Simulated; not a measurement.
# Ce2BiF2, a composed functional: a self-consistent calculation at fixed positions

Program: an electronic-structure code (development build), plane waves with its own PAW datasets. The cell is a known structure type with other elements put in, at an estimated volume. It was generated, and needn't be a real material.

## Input

Lengths are in Å, energies in eV and positions fractional. Keys for the starting density, mixing and convergence are left out.

```yaml
crystal:
  lattice:
    - [0.0, 4.056976, 0.0]
    - [4.056976, 0.0, 0.0]
    - [2.028488, 2.028488, -6.907118]
  atoms:
    - { symbol: Ce, position: [0.344, 0.344, 0.312] }
    - { symbol: Ce, position: [0.656, 0.656, 0.688] }
    - { symbol: Bi, position: [0.0, 0.0, 0.0] }
    - { symbol: F, position: [0.25, 0.75, 0.5] }
    - { symbol: F, position: [0.75, 0.25, 0.5] }
kpoints:
  mp_grid: { grid: [5, 5, 3], shift: [0.0, 0.0, 0.5] }
magnetization:
  spin_polarized: false
scf:
  occupations: { method: fermi_dirac }
hamiltonian:
  pseudopotentials: { kind: paw }
  xc: { exchange: r2scan, correlation: pbe }
basis:
  ecutwfc: 500
```

## Result

- Free energy: -27212.6044 eV per cell, -5442.5209 eV per atom (its zero depends on the PAW datasets)
- Energy extrapolated to zero smearing: -27212.3508 eV per cell
- Valence electrons: 53
- k-points at the start of the run: 38 (the crystal's symmetry wasn't imposed)
- Spin: not polarised

Electrons near each atom are the smooth valence density's integral over a sphere (radii in Å: Ce 1.40, Bi 1.40, F 0.96). The spheres may overlap, only waves up to 11 Å⁻¹ are summed, and the values aren't ionic charges.

| Atom | Electrons |
|---|---|
| Ce 1 | 9.33 |
| Ce 2 | 9.33 |
| Bi 3 | 12.94 |
| F 4 | 6.82 |
| F 5 | 6.82 |

Long-wave Fourier components of the smooth valence density, as its integral over the cell times exp(-iG·r), in electrons:

| h k l | d, Å | Re | Im |
|---|---|---|---|
| 0 0 1 | 6.907 | -7.35 | 0.00 |
| 0 1 0 | 3.893 | 2.89 | 0.00 |
| 0 1 1 | 3.893 | 2.89 | 0.00 |
| 1 0 0 | 3.893 | 2.89 | 0.00 |
| 1 0 1 | 3.893 | 2.89 | 0.00 |
| 0 0 2 | 3.454 | 12.7 | 0.00 |
| 0 1 2 | 3.044 | 17.2 | 0.01 |
| 0 1 -1 | 3.044 | 17.2 | -0.01 |
| 1 0 2 | 3.044 | 17.2 | -0.01 |
| 1 0 -1 | 3.044 | 17.2 | 0.01 |
| 1 1 1 | 2.869 | 5.44 | 0.00 |
| 1 -1 0 | 2.869 | 5.44 | 0.00 |
| 1 1 0 | 2.649 | 14.1 | 0.00 |
| 1 1 2 | 2.649 | 14.1 | 0.00 |

This state isn't known to be the ground state.
